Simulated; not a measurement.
# H2Se2O6, PBEsol: a self-consistent calculation at fixed positions

Program: an electronic-structure code (development build), plane waves with its own PAW datasets. The cell is a known structure type with other elements put in, at an estimated volume. It was generated, and needn't be a real material.

## Input

Lengths are in Å, energies in eV and positions fractional. Keys for the starting density, mixing and convergence are left out.

```yaml
crystal:
  lattice:
    - [4.026578, 0.0, 0.0]
    - [0.0, 4.886181, 0.0]
    - [-1.674339, 0.0, 5.635507]
  atoms:
    - { symbol: H, position: [0.6386, 0.25, 0.3011] }
    - { symbol: H, position: [0.3614, 0.75, 0.6989] }
    - { symbol: Se, position: [0.0847, 0.75, 0.1634] }
    - { symbol: Se, position: [0.9153, 0.25, 0.8366] }
    - { symbol: O, position: [0.704, 0.75, 0.124] }
    - { symbol: O, position: [0.296, 0.25, 0.876] }
    - { symbol: O, position: [0.199, 0.512, 0.338] }
    - { symbol: O, position: [0.801, 0.012, 0.662] }
    - { symbol: O, position: [0.801, 0.488, 0.662] }
    - { symbol: O, position: [0.199, 0.988, 0.338] }
kpoints:
  mp_grid: { grid: [5, 4, 3], shift: [0.0, 0.0, 0.0] }
magnetization:
  spin_polarized: false
scf:
  occupations: { method: fermi_dirac }
  lower_state_search: "off"
hamiltonian:
  pseudopotentials: { kind: paw }
  xc: pbesol
basis:
  ecutwfc: 420
```

## Result

- Free energy: -14221.3232 eV per cell, -1422.1323 eV per atom (its zero depends on the PAW datasets)
- Energy extrapolated to zero smearing: -14221.2321 eV per cell
- Valence electrons: 70
- k-points at the start of the run: 24
- Spin: not polarised

Electrons near each atom are the smooth valence density's integral over a sphere (radii in Å: H 0.66, Se 1.40, O 0.95). The spheres may overlap, only waves up to 11 Å⁻¹ are summed, and the values aren't ionic charges.

| Atom | Electrons |
|---|---|
| H 1 | 0.26 |
| H 2 | 0.26 |
| Se 3 | 19.24 |
| Se 4 | 19.24 |
| O 5 | 6.00 |
| O 6 | 6.00 |
| O 7 | 5.84 |
| O 8 | 5.84 |
| O 9 | 5.84 |
| O 10 | 5.84 |

Long-wave Fourier components of the smooth valence density, as its integral over the cell times exp(-iG·r), in electrons:

| h k l | d, Å | Re | Im |
|---|---|---|---|
| 0 0 1 | 5.636 | 10.0 | 0.00 |
| 1 0 0 | 3.860 | 23.5 | 0.00 |
| 1 0 -1 | 3.716 | 24.4 | 0.00 |
| 0 1 1 | 3.692 | 27.4 | 0.00 |
| 0 1 -1 | 3.692 | -27.4 | 0.00 |
| 1 1 0 | 3.029 | 4.04 | 0.00 |
| 1 -1 0 | 3.029 | -4.04 | 0.00 |
| 1 1 -1 | 2.958 | -15.9 | 0.00 |
| 1 -1 -1 | 2.958 | 15.9 | 0.00 |
| 1 0 1 | 2.831 | -11.6 | 0.00 |
| 0 0 2 | 2.818 | -17.4 | 0.00 |
| 1 0 -2 | 2.666 | -22.4 | 0.00 |
| 1 1 1 | 2.449 | 11.7 | 0.00 |
| 1 -1 1 | 2.449 | -11.7 | 0.00 |

This state isn't known to be the ground state.
